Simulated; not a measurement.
# PtCu3, PBE with spin-orbit coupling: a self-consistent calculation at fixed positions

Program: an electronic-structure code (development build), plane waves with its own PAW datasets. The cell is a known structure type with other elements put in, at an estimated volume. It was generated, and needn't be a real material.

## Input

Lengths are in Å, energies in eV and positions fractional. Keys for the starting density, mixing and convergence are left out.

```yaml
crystal:
  lattice:
    - [3.775004, 0.0, 0.0]
    - [0.0, 3.775004, 0.0]
    - [0.0, 0.0, 3.775004]
  atoms:
    - { symbol: Pt, position: [0.0, 0.0, 0.0] }
    - { symbol: Cu, position: [0.0, 0.5, 0.5] }
    - { symbol: Cu, position: [0.5, 0.0, 0.5] }
    - { symbol: Cu, position: [0.5, 0.5, 0.0] }
kpoints:
  mp_grid: { grid: [5, 5, 5], shift: [0.0, 0.0, 0.0] }
magnetization:
  noncollinear: true
  spin_orbit: true
scf:
  occupations: { method: fermi_dirac, width: 0.1494 }
hamiltonian:
  pseudopotentials: { kind: paw_fr }
  xc: pbe
basis:
  ecutwfc: 420
```

## Result

- Free energy: -32434.7907 eV per cell, -8108.6977 eV per atom (its zero depends on the PAW datasets)
- Energy extrapolated to zero smearing: -32434.7249 eV per cell
- Valence electrons: 75
- k-points at the start of the run: 10
- Spin: spinor wavefunctions, with every site's spin moment under 0.01 μB

Electrons near each atom are the smooth valence density's integral over a sphere (radii in Å: Pt 1.40, Cu 1.40). The spheres may overlap, only waves up to 11 Å⁻¹ are summed, and the values aren't ionic charges.

| Atom | Electrons |
|---|---|
| Pt 1 | 17.03 |
| Cu 2 | 18.66 |
| Cu 3 | 18.66 |
| Cu 4 | 18.66 |

Long-wave Fourier components of the smooth valence density, as its integral over the cell times exp(-iG·r), in electrons:

| h k l | d, Å | Re | Im |
|---|---|---|---|
| 0 0 1 | 3.775 | -2.95 | 0.00 |
| 0 1 0 | 3.775 | -2.95 | 0.00 |
| 1 0 0 | 3.775 | -2.95 | 0.00 |
| 0 1 1 | 2.669 | -4.15 | 0.00 |
| 0 1 -1 | 2.669 | -4.15 | 0.00 |
| 1 0 1 | 2.669 | -4.15 | 0.00 |
| 1 0 -1 | 2.669 | -4.15 | 0.00 |
| 1 1 0 | 2.669 | -4.15 | 0.00 |
| 1 -1 0 | 2.669 | -4.15 | 0.00 |
| 1 1 1 | 2.179 | 43.6 | 0.00 |
| 1 1 -1 | 2.179 | 43.6 | 0.00 |
| 1 -1 1 | 2.179 | 43.6 | 0.00 |
| 1 -1 -1 | 2.179 | 43.6 | 0.00 |
| 0 0 2 | 1.887 | 38.2 | 0.00 |

This state isn't known to be the ground state.
